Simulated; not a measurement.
# Ge6Mn6Sc, a composed functional: a self-consistent calculation at fixed positions

Program: an electronic-structure code (development build), plane waves with its own PAW datasets. The cell is strained, with displaced atoms. It was generated, and needn't be a real material.

## Input

Lengths are in Å, energies in eV and positions fractional. Keys for the starting density, mixing and convergence are left out.

```yaml
crystal:
  lattice:
    - [5.240055, -0.065496, 0.046591]
    - [-2.676748, 4.4339, 0.020375]
    - [0.072907, 0.078908, 8.092697]
  atoms:
    - { symbol: Ge, position: [0.033871, 0.02262, 0.164824] }
    - { symbol: Ge, position: [0.005053, 0.000521, 0.822625] }
    - { symbol: Mn, position: [0.519661, 0.040745, 0.243497] }
    - { symbol: Mn, position: [0.509137, 0.518461, 0.253698] }
    - { symbol: Mn, position: [0.986784, 0.499423, 0.261566] }
    - { symbol: Mn, position: [0.969355, 0.483349, 0.743258] }
    - { symbol: Mn, position: [0.514801, 0.502115, 0.761688] }
    - { symbol: Mn, position: [0.477396, 0.006001, 0.730339] }
    - { symbol: Sc, position: [0.995468, 0.002925, 0.498453] }
    - { symbol: Ge, position: [0.349144, 0.688523, 0.999771] }
    - { symbol: Ge, position: [0.693419, 0.366634, 0.001849] }
    - { symbol: Ge, position: [0.342568, 0.662307, 0.509726] }
    - { symbol: Ge, position: [0.674016, 0.336401, 0.504911] }
kpoints:
  mp_grid: { grid: [4, 4, 3], shift: [0.5, 0.5, 0.5] }
magnetization:
  spin_polarized: false
scf:
  occupations: { method: fermi_dirac }
  lower_state_search: "off"
hamiltonian:
  pseudopotentials: { kind: paw }
  xc: { exchange: r2scan, correlation: pbe }
basis:
  ecutwfc: 500
```

## Result

- Free energy: -51373.4178 eV per cell, -3951.8014 eV per atom (its zero depends on the PAW datasets)
- Energy extrapolated to zero smearing: -51373.1028 eV per cell
- Valence electrons: 185
- k-points at the start of the run: 24
- Spin: not polarised

Electrons near each atom are the smooth valence density's integral over a sphere (radii in Å: Ge 1.40, Mn 1.40, Sc 1.40). The spheres may overlap, only waves up to 11 Å⁻¹ are summed, and the values aren't ionic charges.

| Atom | Electrons |
|---|---|
| Ge 1 | 13.04 |
| Ge 2 | 13.08 |
| Mn 3 | 14.89 |
| Mn 4 | 14.82 |
| Mn 5 | 14.88 |
| Mn 6 | 14.96 |
| Mn 7 | 14.92 |
| Mn 8 | 14.96 |
| Sc 9 | 9.53 |
| Ge 10 | 13.06 |
| Ge 11 | 13.23 |
| Ge 12 | 13.31 |
| Ge 13 | 13.47 |

Long-wave Fourier components of the smooth valence density, as its integral over the cell times exp(-iG·r), in electrons:

| h k l | d, Å | Re | Im |
|---|---|---|---|
| 0 0 1 | 8.091 | 0.45 | 1.38 |
| 1 -1 0 | 4.553 | -16.0 | -6.95 |
| 1 0 0 | 4.451 | -16.4 | 4.61 |
| 0 1 0 | 4.399 | -18.2 | -3.18 |
| 0 0 2 | 4.045 | -31.9 | -3.99 |
| 1 -1 1 | 3.977 | 6.78 | -1.64 |
| 1 -1 -1 | 3.958 | 3.81 | -1.72 |
| 1 0 1 | 3.943 | 2.74 | -0.56 |
| 0 1 1 | 3.898 | 0.67 | 1.63 |
| 1 0 -1 | 3.858 | 2.46 | -0.65 |
| 0 1 -1 | 3.833 | 4.37 | 1.05 |
| 1 0 2 | 3.033 | -4.54 | 1.33 |
| 1 -1 2 | 3.032 | -3.31 | 11.2 |
| 1 -1 -2 | 3.016 | -2.33 | 1.04 |

This state isn't known to be the ground state.
